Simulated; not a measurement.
# Pt2Hf2ZrCo3B2, r2SCAN +U: a self-consistent calculation at fixed positions

Program: an electronic-structure code (development build), plane waves with its own PAW datasets. The cell is a stack of two films. It was generated, and needn't be a real material.

## Input

Lengths are in Å, energies in eV and positions fractional. Keys for the starting density, mixing and convergence are left out.

```yaml
crystal:
  lattice:
    - [3.151552, 0.038509, -0.007731]
    - [-0.05786, -4.724161, -0.034426]
    - [-0.022812, 0.06761, 9.379276]
  atoms:
    - { symbol: Pt, position: [0.971602, 0.206917, 0.125387] }
    - { symbol: Pt, position: [0.976827, 0.71241, 0.38672] }
    - { symbol: Hf, position: [0.45814, 0.703311, 0.128408] }
    - { symbol: Hf, position: [0.460765, 0.22569, 0.373937] }
    - { symbol: Zr, position: [0.509866, 0.025116, 0.881325] }
    - { symbol: Co, position: [0.996815, 0.273229, 0.663912] }
    - { symbol: Co, position: [0.016644, 0.776913, 0.657209] }
    - { symbol: Co, position: [0.017627, 0.523723, 0.874996] }
    - { symbol: B, position: [0.504565, 0.03421, 0.588277] }
    - { symbol: B, position: [0.497285, 0.524154, 0.737846] }
kpoints:
  mp_grid: { grid: [6, 4, 2], shift: [0.0, 0.5, 0.5] }
magnetization:
  spin_polarized: false
scf:
  occupations: { method: fermi_dirac, width: 0.0147 }
  lower_state_search: "off"
hamiltonian:
  pseudopotentials: { kind: paw }
  xc: r2scan
  hubbard:
    projectors: all-electron-ortho-atomic
    sites: [{ species: Co, l: d, u_eff: 5.63 }]
basis:
  ecutwfc: 500
```

## Result

- Free energy: -76432.2441 eV per cell, -7643.2244 eV per atom (its zero depends on the PAW datasets)
- Energy extrapolated to zero smearing: -76432.2420 eV per cell
- Valence electrons: 157
- k-points at the start of the run: 24
- Spin: not polarised

Electrons near each atom are the smooth valence density's integral over a sphere (radii in Å: Pt 1.40, Hf 1.40, Zr 1.40, Co 1.39, B 1.15). The spheres may overlap, only waves up to 11 Å⁻¹ are summed, and the values aren't ionic charges.

| Atom | Electrons |
|---|---|
| Pt 1 | 17.23 |
| Pt 2 | 17.11 |
| Hf 3 | 24.01 |
| Hf 4 | 24.09 |
| Zr 5 | 10.03 |
| Co 6 | 17.52 |
| Co 7 | 17.43 |
| Co 8 | 17.25 |
| B 9 | 2.93 |
| B 10 | 2.99 |

Eigenvalues of the Hubbard occupation matrices (for one spin):

- Co 6 3d: 0.67 0.73 0.80 0.89 0.92
- Co 7 3d: 0.65 0.75 0.77 0.91 0.92
- Co 8 3d: 0.48 0.81 0.85 0.91 0.92

Long-wave Fourier components of the smooth valence density, as its integral over the cell times exp(-iG·r), in electrons:

| h k l | d, Å | Re | Im |
|---|---|---|---|
| 0 0 1 | 9.378 | -1.52 | -7.48 |
| 0 1 0 | 4.723 | -8.39 | 0.12 |
| 0 0 2 | 4.689 | -12.6 | -5.80 |
| 0 1 -1 | 4.243 | -6.11 | 12.9 |
| 0 1 1 | 4.194 | -8.68 | 5.22 |
| 0 1 -2 | 3.352 | -9.71 | 7.86 |
| 0 1 2 | 3.304 | 14.7 | -4.22 |
| 1 0 0 | 3.151 | 17.6 | -7.52 |
| 0 0 3 | 3.126 | 10.7 | -24.5 |
| 1 0 -1 | 2.991 | -5.70 | -33.8 |
| 1 0 1 | 2.982 | -10.1 | 33.5 |
| 1 -1 0 | 2.651 | -16.0 | -1.08 |
| 0 1 -3 | 2.624 | 8.67 | -11.2 |
| 1 0 -2 | 2.622 | -8.08 | 14.2 |

This state isn't known to be the ground state.
